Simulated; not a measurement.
# AgGa2, PBE: a self-consistent calculation at fixed positions

Program: an electronic-structure code (development build), plane waves with its own PAW datasets. The cell is a known structure type with other elements put in, then strained and with its atoms displaced. It was generated, and needn't be a real material.

## Input

Lengths are in Å, energies in eV and positions fractional. Keys for the starting density, mixing and convergence are left out.

```yaml
crystal:
  lattice:
    - [-0.027957, 3.175118, 3.126768]
    - [3.076474, 0.026537, 3.072274]
    - [3.096738, 3.140889, 0.006272]
  atoms:
    - { symbol: Ag, position: [0.020232, 0.028649, 0.97505] }
    - { symbol: Ga, position: [0.255174, 0.253082, 0.239286] }
    - { symbol: Ga, position: [0.734379, 0.737799, 0.750997] }
kpoints:
  mp_grid: { grid: [5, 5, 5], shift: [0.0, 0.0, 0.0] }
magnetization:
  spin_polarized: false
scf:
  occupations: { method: fermi_dirac }
  lower_state_search: "off"
hamiltonian:
  pseudopotentials: { kind: paw }
  xc: pbe
basis:
  ecutwfc: 420
```

## Result

- Free energy: -15156.4697 eV per cell, -5052.1566 eV per atom (its zero depends on the PAW datasets)
- Energy extrapolated to zero smearing: -15156.4497 eV per cell
- Valence electrons: 45
- k-points at the start of the run: 63
- Spin: not polarised

Electrons near each atom are the smooth valence density's integral over a sphere (radii in Å: Ag 1.40, Ga 1.40). The spheres may overlap, only waves up to 11 Å⁻¹ are summed, and the values aren't ionic charges.

| Atom | Electrons |
|---|---|
| Ag 1 | 18.23 |
| Ga 2 | 11.93 |
| Ga 3 | 11.95 |

Long-wave Fourier components of the smooth valence density, as its integral over the cell times exp(-iG·r), in electrons:

| h k l | d, Å | Re | Im |
|---|---|---|---|
| 1 0 0 | 3.640 | 12.8 | -1.86 |
| 1 1 1 | 3.596 | 15.5 | -1.99 |
| 0 0 1 | 3.588 | 14.7 | 2.23 |
| 0 1 0 | 3.556 | 12.9 | -2.56 |
| 1 0 1 | 3.144 | -5.49 | -0.79 |
| 0 1 1 | 3.100 | -5.49 | -1.39 |
| 1 1 0 | 3.096 | -5.97 | -5.03 |
| 2 1 1 | 2.228 | 23.9 | -0.75 |
| 1 -1 0 | 2.210 | 24.3 | 0.56 |
| 1 0 -1 | 2.208 | 23.8 | -2.60 |
| 1 1 2 | 2.205 | 24.2 | 1.88 |
| 0 1 -1 | 2.185 | 23.5 | -3.09 |
| 1 2 1 | 2.174 | 23.2 | -1.23 |
| 2 0 1 | 1.905 | 8.91 | -0.62 |

This state isn't known to be the ground state.
